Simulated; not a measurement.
# Cs4O8NaAs2, PBE: a self-consistent calculation at fixed positions

Program: an electronic-structure code (development build), plane waves with its own PAW datasets. The cell is a crystal's, with a point defect. It was generated, and needn't be a real material.

## Input

Lengths are in Å, energies in eV and positions fractional. Keys for the starting density, mixing and convergence are left out.

```yaml
crystal:
  lattice:
    - [8.293749, -0.158032, -0.20223]
    - [-0.117583, 6.39274, 0.035894]
    - [-0.357626, 0.039281, 6.253281]
  atoms:
    - { symbol: Cs, position: [0.511665, 0.740913, 0.306388] }
    - { symbol: Cs, position: [0.501446, 0.238697, 0.697797] }
    - { symbol: O, position: [0.163962, 0.74375, 0.035563] }
    - { symbol: O, position: [0.84906, 0.253598, 0.972248] }
    - { symbol: Cs, position: [0.202989, 0.252541, 0.164426] }
    - { symbol: Cs, position: [0.812809, 0.755636, 0.845863] }
    - { symbol: Na, position: [0.991722, 0.252087, 0.643029] }
    - { symbol: O, position: [0.167881, 0.529973, 0.645789] }
    - { symbol: O, position: [0.8291, 0.019917, 0.352835] }
    - { symbol: O, position: [0.83727, 0.471919, 0.362322] }
    - { symbol: O, position: [0.169781, 0.965501, 0.636025] }
    - { symbol: O, position: [0.439398, 0.748846, 0.793843] }
    - { symbol: O, position: [0.560968, 0.25088, 0.197119] }
    - { symbol: As, position: [0.238431, 0.751519, 0.775887] }
    - { symbol: As, position: [0.76168, 0.260595, 0.213035] }
kpoints:
  mp_grid: { grid: [2, 3, 3], shift: [0.5, 0.5, 0.5] }
magnetization:
  spin_polarized: false
scf:
  occupations: { method: fermi_dirac }
  lower_state_search: "off"
hamiltonian:
  pseudopotentials: { kind: paw }
  xc: pbe
basis:
  ecutwfc: 420
```

## Result

- Free energy: -38423.8788 eV per cell, -2561.5919 eV per atom (its zero depends on the PAW datasets)
- Energy extrapolated to zero smearing: -38423.7256 eV per cell
- Valence electrons: 123
- k-points at the start of the run: 9
- Spin: not polarised

Electrons near each atom are the smooth valence density's integral over a sphere (radii in Å: Cs 1.40, O 0.95, Na 1.40, As 1.40). The spheres may overlap, only waves up to 11 Å⁻¹ are summed, and the values aren't ionic charges.

| Atom | Electrons |
|---|---|
| Cs 1 | 6.69 |
| Cs 2 | 6.69 |
| O 3 | 5.59 |
| O 4 | 5.69 |
| Cs 5 | 6.69 |
| Cs 6 | 6.68 |
| Na 7 | 8.32 |
| O 8 | 5.69 |
| O 9 | 5.54 |
| O 10 | 5.65 |
| O 11 | 5.69 |
| O 12 | 5.76 |
| O 13 | 5.76 |
| As 14 | 16.58 |
| As 15 | 16.34 |

Long-wave Fourier components of the smooth valence density, as its integral over the cell times exp(-iG·r), in electrons:

| h k l | d, Å | Re | Im |
|---|---|---|---|
| 1 0 0 | 8.265 | 7.77 | 0.47 |
| 0 1 0 | 6.389 | -1.07 | -7.40 |
| 0 0 1 | 6.242 | 3.05 | 6.02 |
| 1 0 -1 | 5.188 | -34.8 | -5.43 |
| 1 -1 0 | 5.147 | -31.4 | 6.91 |
| 1 1 0 | 4.968 | 30.0 | -7.71 |
| 1 0 1 | 4.798 | 29.3 | 6.63 |
| 0 1 1 | 4.487 | -27.8 | 4.53 |
| 0 1 -1 | 4.443 | 26.9 | 2.09 |
| 2 0 0 | 4.132 | -20.4 | 1.17 |
| 1 -1 -1 | 4.090 | -5.03 | -2.47 |
| 1 1 -1 | 3.967 | 6.11 | 4.31 |
| 1 -1 1 | 3.862 | -9.86 | -5.97 |
| 1 1 1 | 3.812 | 9.11 | 5.53 |

This state isn't known to be the ground state.
